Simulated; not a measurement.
# N2Ti2I2, a composed functional: a self-consistent calculation at fixed positions

Program: an electronic-structure code (development build), plane waves with its own PAW datasets. The cell matches entry 1537488 of the Crystallography Open Database, at 0.995 times its volume per atom.

## Input

Lengths are in Å, energies in eV and positions fractional. Keys for the starting density, mixing and convergence are left out.

```yaml
crystal:
  lattice:
    - [3.934702, 0.0, 0.0]
    - [0.0, 3.509382, 0.0]
    - [0.0, 0.0, 8.940689]
  atoms:
    - { symbol: "N", position: [0.0, 0.0, 0.97] }
    - { symbol: "N", position: [0.5, 0.5, 0.03] }
    - { symbol: Ti, position: [0.0, 0.5, 0.08], spin: 1.0 }
    - { symbol: Ti, position: [0.5, 0.0, 0.92], spin: 1.0 }
    - { symbol: I, position: [0.0, 0.0, 0.315] }
    - { symbol: I, position: [0.5, 0.5, 0.685] }
kpoints:
  mp_grid: { grid: [3, 3, 1], shift: [0, 0, 0] }
magnetization:
  spin_polarized: true
scf:
  occupations: { method: fermi_dirac }
hamiltonian:
  pseudopotentials: { kind: paw }
  xc: { exchange: pbe, correlation: pbe, exx: { coeff: 0.334 } }
basis:
  ecutwfc: 420
```

## Result

The hybrid ran on the mesh above. Its free energy and density were then corrected to a 5×5×2 mesh, by adding the change that a PBE run showed between the two meshes.

- Free energy: -20809.7870 eV per cell, -3468.2978 eV per atom (its zero depends on the PAW datasets)
- Valence electrons: 68
- k-points at the start of the run: 4
- Spin: collinear, with every site's spin moment under 0.01 μB

Electrons near each atom are the smooth valence density's integral over a sphere (radii in Å: N 1.02, Ti 1.40, I 1.40). The spheres may overlap, only waves up to 11 Å⁻¹ are summed, and the values aren't ionic charges.

| Atom | Electrons |
|---|---|
| N 1 | 5.07 |
| N 2 | 5.07 |
| Ti 3 | 11.45 |
| Ti 4 | 11.45 |
| I 5 | 15.20 |
| I 6 | 15.20 |

Long-wave Fourier components of the smooth valence density, as its integral over the cell times exp(-iG·r), in electrons:

| h k l | d, Å | Re | Im |
|---|---|---|---|
| 0 0 1 | 8.941 | 16.3 | 0.00 |
| 0 0 2 | 4.470 | -0.34 | 0.00 |
| 1 0 1 | 3.601 | 0.00 | -27.6 |
| 1 0 -1 | 3.601 | 0.00 | 27.6 |
| 0 1 1 | 3.267 | 0.00 | -11.3 |
| 0 1 -1 | 3.267 | 0.00 | 11.3 |
| 0 0 3 | 2.980 | 25.7 | 0.00 |
| 1 0 2 | 2.954 | 0.00 | 5.09 |
| 1 0 -2 | 2.954 | 0.00 | -5.09 |
| 0 1 2 | 2.760 | 0.00 | 27.3 |
| 0 1 -2 | 2.760 | 0.00 | -27.3 |
| 1 1 0 | 2.619 | 11.4 | 0.00 |
| 1 -1 0 | 2.619 | 11.4 | 0.00 |
| 1 1 1 | 2.513 | -11.6 | 0.00 |

This state isn't known to be the ground state.
